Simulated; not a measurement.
# Se4Al2Cu2, a composed functional: a self-consistent calculation at fixed positions

Program: an electronic-structure code (development build), plane waves with its own PAW datasets. The cell is a known structure type with other elements put in, then strained and with its atoms displaced. It was generated, and needn't be a real material.

## Input

Lengths are in Å, energies in eV and positions fractional. Keys for the starting density, mixing and convergence are left out.

```yaml
crystal:
  lattice:
    - [-0.017347, 5.717993, -0.093581]
    - [5.737736, -0.017347, 0.02292]
    - [2.837715, 2.942107, -5.451085]
  atoms:
    - { symbol: Se, position: [0.319576, 0.358119, 0.763173] }
    - { symbol: Se, position: [0.644251, 0.104153, 0.25302] }
    - { symbol: Se, position: [0.972645, 0.891114, 0.680299] }
    - { symbol: Se, position: [0.056681, 0.594878, 0.308922] }
    - { symbol: Al, position: [0.5181, 0.482817, 0.997228] }
    - { symbol: Al, position: [0.270287, 0.821809, 0.464495] }
    - { symbol: Cu, position: [0.971321, 0.997914, 0.01021] }
    - { symbol: Cu, position: [0.751547, 0.187174, 0.505808] }
kpoints:
  mp_grid: { grid: [4, 4, 4], shift: [0.5, 0.0, 0.0] }
magnetization:
  spin_polarized: false
scf:
  occupations: { method: fermi_dirac, width: 0.1363 }
  lower_state_search: "off"
hamiltonian:
  pseudopotentials: { kind: paw }
  xc: { exchange: { pbe: 0.19, rpw86: 0.81 }, correlation: vwn5 }
basis:
  ecutwfc: 420
```

## Result

- Free energy: -36620.1357 eV per cell, -4577.5170 eV per atom (its zero depends on the PAW datasets)
- Energy extrapolated to zero smearing: -36620.1240 eV per cell
- Valence electrons: 108
- k-points at the start of the run: 32
- Spin: not polarised

Electrons near each atom are the smooth valence density's integral over a sphere (radii in Å: Se 1.40, Al 1.40, Cu 1.40). The spheres may overlap, only waves up to 11 Å⁻¹ are summed, and the values aren't ionic charges.

| Atom | Electrons |
|---|---|
| Se 1 | 15.12 |
| Se 2 | 15.56 |
| Se 3 | 15.54 |
| Se 4 | 15.10 |
| Al 5 | 1.78 |
| Al 6 | 3.29 |
| Cu 7 | 18.82 |
| Cu 8 | 18.66 |

Long-wave Fourier components of the smooth valence density, as the integral over the cell of the density times exp(-iG·r), in electrons:

| h k l | d, Å | Re | Im |
|---|---|---|---|
| 0 0 1 | 5.413 | -10.2 | -1.19 |
| 1 0 1 | 5.125 | 20.5 | -11.0 |
| 0 1 0 | 5.087 | 24.4 | -17.0 |
| 0 1 1 | 5.053 | 9.53 | 6.92 |
| 1 0 0 | 4.986 | 27.4 | 14.5 |
| 1 -1 0 | 4.061 | -0.20 | 5.39 |
| 1 1 1 | 4.037 | 1.77 | -1.12 |
| 1 -1 1 | 3.295 | 33.7 | 41.1 |
| 1 1 2 | 3.264 | 34.2 | -39.9 |
| 1 1 0 | 3.209 | 25.6 | 48.0 |
| 1 -1 -1 | 3.204 | 28.0 | -39.8 |
| 1 0 2 | 3.098 | 17.9 | 15.3 |
| 0 1 -1 | 3.066 | 5.34 | 7.65 |
| 0 1 2 | 3.044 | 21.1 | -22.6 |

This state isn't known to be the ground state.
